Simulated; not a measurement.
# Sb5Au2Hf4, a composed functional: a self-consistent calculation at fixed positions

Program: an electronic-structure code (development build), plane waves with its own PAW datasets. The cell is a crystal's, with a point defect. It was generated, and needn't be a real material.

## Input

Lengths are in Å, energies in eV and positions fractional. Keys for the starting density, mixing and convergence are left out.

```yaml
crystal:
  lattice:
    - [7.943753, -0.029891, 0.006607]
    - [-0.014946, 3.987146, 0.025769]
    - [3.979116, 0.041531, 8.835387]
  atoms:
    - { symbol: Sb, position: [0.246508, 0.514384, 0.024693] }
    - { symbol: Sb, position: [0.752162, 0.512924, 0.013921] }
    - { symbol: Au, position: [0.98727, 0.977128, 0.997954] }
    - { symbol: Au, position: [0.498596, 0.997983, 0.991516] }
    - { symbol: Hf, position: [0.142441, 0.521286, 0.739586] }
    - { symbol: Hf, position: [0.656449, 0.53537, 0.727694] }
    - { symbol: Hf, position: [0.112616, 0.979729, 0.258629] }
    - { symbol: Hf, position: [0.636409, 0.025429, 0.282722] }
    - { symbol: Sb, position: [0.278757, 0.468573, 0.404721] }
    - { symbol: Sb, position: [0.808378, 0.440715, 0.376665] }
    - { symbol: Sb, position: [0.96213, 0.985626, 0.607701] }
kpoints:
  mp_grid: { grid: [3, 5, 2], shift: [0.5, 0.5, 0.0] }
magnetization:
  spin_polarized: false
scf:
  occupations: { method: fermi_dirac }
  lower_state_search: "off"
hamiltonian:
  pseudopotentials: { kind: paw }
  xc: { exchange: { pbe: 0.16, slater: 0.84 }, correlation: pbe }
basis:
  ecutwfc: 420
```

## Result

- Free energy: -119002.6270 eV per cell, -10818.4206 eV per atom (its zero depends on the PAW datasets)
- Energy extrapolated to zero smearing: -119002.4766 eV per cell
- Valence electrons: 217
- k-points at the start of the run: 16
- Spin: not polarised

Electrons near each atom are the smooth valence density's integral over a sphere (radii in Å: Sb 1.40, Au 1.40, Hf 1.40). The spheres may overlap, only waves up to 11 Å⁻¹ are summed, and the values aren't ionic charges.

| Atom | Electrons |
|---|---|
| Sb 1 | 13.22 |
| Sb 2 | 13.20 |
| Au 3 | 17.96 |
| Au 4 | 17.88 |
| Hf 5 | 23.72 |
| Hf 6 | 23.68 |
| Hf 7 | 23.93 |
| Hf 8 | 23.88 |
| Sb 9 | 13.12 |
| Sb 10 | 13.34 |
| Sb 11 | 13.19 |

Long-wave Fourier components of the smooth valence density, as its integral over the cell times exp(-iG·r), in electrons:

| h k l | d, Å | Re | Im |
|---|---|---|---|
| 0 0 1 | 8.832 | 19.7 | -10.9 |
| 1 0 1 | 7.249 | -8.66 | 0.84 |
| 1 0 0 | 7.240 | 20.2 | 7.52 |
| 1 0 2 | 4.734 | -4.40 | -16.2 |
| 1 0 -1 | 4.726 | -6.65 | -7.11 |
| 0 0 2 | 4.416 | -22.5 | 9.66 |
| 0 1 0 | 3.987 | -2.64 | 5.42 |
| 2 0 1 | 3.972 | 17.9 | 7.74 |
| 0 1 1 | 3.651 | 1.31 | -46.2 |
| 2 0 2 | 3.625 | 12.7 | 60.0 |
| 2 0 0 | 3.620 | -13.1 | -57.3 |
| 0 1 -1 | 3.616 | 24.2 | 60.4 |
| 1 -1 0 | 3.510 | 4.46 | 0.52 |
| 1 -1 1 | 3.496 | -7.46 | 4.53 |

This state isn't known to be the ground state.
